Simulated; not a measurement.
# O6Co2S4Cl2, a composed functional: a self-consistent calculation at fixed positions

Program: an electronic-structure code (development build), plane waves with its own PAW datasets. The cell is a known structure type with other elements put in, then strained and with its atoms displaced. It was generated, and needn't be a real material.

## Input

Lengths are in Å, energies in eV and positions fractional. Keys for the starting density, mixing and convergence are left out.

```yaml
crystal:
  lattice:
    - [3.681487, 0.017822, -0.010985]
    - [0.017822, 3.685517, 0.005399]
    - [-0.040277, 0.019796, 13.420217]
  atoms:
    - { symbol: O, position: [0.238487, 0.250572, 0.079744] }
    - { symbol: O, position: [0.766846, 0.740339, 0.927074] }
    - { symbol: Co, position: [0.258175, 0.262016, 0.207525] }
    - { symbol: Co, position: [0.752434, 0.772078, 0.788565] }
    - { symbol: S, position: [0.732054, 0.778175, 0.340584] }
    - { symbol: S, position: [0.276331, 0.254604, 0.655478] }
    - { symbol: S, position: [0.782356, 0.752659, 0.098926] }
    - { symbol: S, position: [0.262355, 0.233239, 0.901593] }
    - { symbol: Cl, position: [0.237903, 0.282602, 0.427972] }
    - { symbol: Cl, position: [0.759449, 0.72113, 0.568169] }
    - { symbol: O, position: [0.206567, 0.752835, 0.226661] }
    - { symbol: O, position: [0.753503, 0.284024, 0.227307] }
    - { symbol: O, position: [0.722723, 0.250398, 0.778379] }
    - { symbol: O, position: [0.252441, 0.728292, 0.763641] }
kpoints:
  mp_grid: { grid: [5, 5, 2], shift: [0.5, 0.5, 0.5] }
magnetization:
  spin_polarized: false
scf:
  occupations: { method: fermi_dirac }
  lower_state_search: "off"
hamiltonian:
  pseudopotentials: { kind: paw }
  xc: { exchange: { slater: 0.9, rpw86: 0.1 }, correlation: pbesol }
basis:
  ecutwfc: 420
```

## Result

- Free energy: -18909.4339 eV per cell, -1350.6738 eV per atom (its zero depends on the PAW datasets)
- Energy extrapolated to zero smearing: -18909.2280 eV per cell
- Valence electrons: 108
- k-points at the start of the run: 25
- Spin: not polarised

Electrons near each atom are the smooth valence density's integral over a sphere (radii in Å: O 0.95, Co 1.39, S 1.32, Cl 1.28). The spheres may overlap, only waves up to 11 Å⁻¹ are summed, and the values aren't ionic charges.

| Atom | Electrons |
|---|---|
| O 1 | 5.41 |
| O 2 | 5.33 |
| Co 3 | 18.29 |
| Co 4 | 17.97 |
| S 5 | 4.75 |
| S 6 | 4.76 |
| S 7 | 4.74 |
| S 8 | 4.70 |
| Cl 9 | 5.97 |
| Cl 10 | 5.97 |
| O 11 | 5.51 |
| O 12 | 5.51 |
| O 13 | 5.52 |
| O 14 | 5.49 |

Long-wave Fourier components of the smooth valence density, as its integral over the cell times exp(-iG·r), in electrons:

| h k l | d, Å | Re | Im |
|---|---|---|---|
| 0 0 1 | 13.420 | 13.0 | -0.35 |
| 0 0 2 | 6.710 | -35.5 | -1.15 |
| 0 0 3 | 4.473 | -23.9 | -0.69 |
| 0 1 0 | 3.685 | -1.83 | -0.05 |
| 1 0 0 | 3.681 | 0.96 | 0.09 |
| 0 1 1 | 3.557 | -23.6 | 1.99 |
| 1 0 -1 | 3.556 | 25.7 | 2.06 |
| 0 1 -1 | 3.551 | 26.0 | -3.22 |
| 1 0 1 | 3.545 | -23.9 | -1.81 |
| 0 0 4 | 3.355 | 16.1 | 1.19 |
| 1 0 -2 | 3.236 | 15.8 | 0.69 |
| 0 1 2 | 3.234 | -13.6 | 1.74 |
| 0 1 -2 | 3.226 | 12.7 | -2.05 |
| 1 0 2 | 3.219 | -13.6 | -0.56 |

This state isn't known to be the ground state.
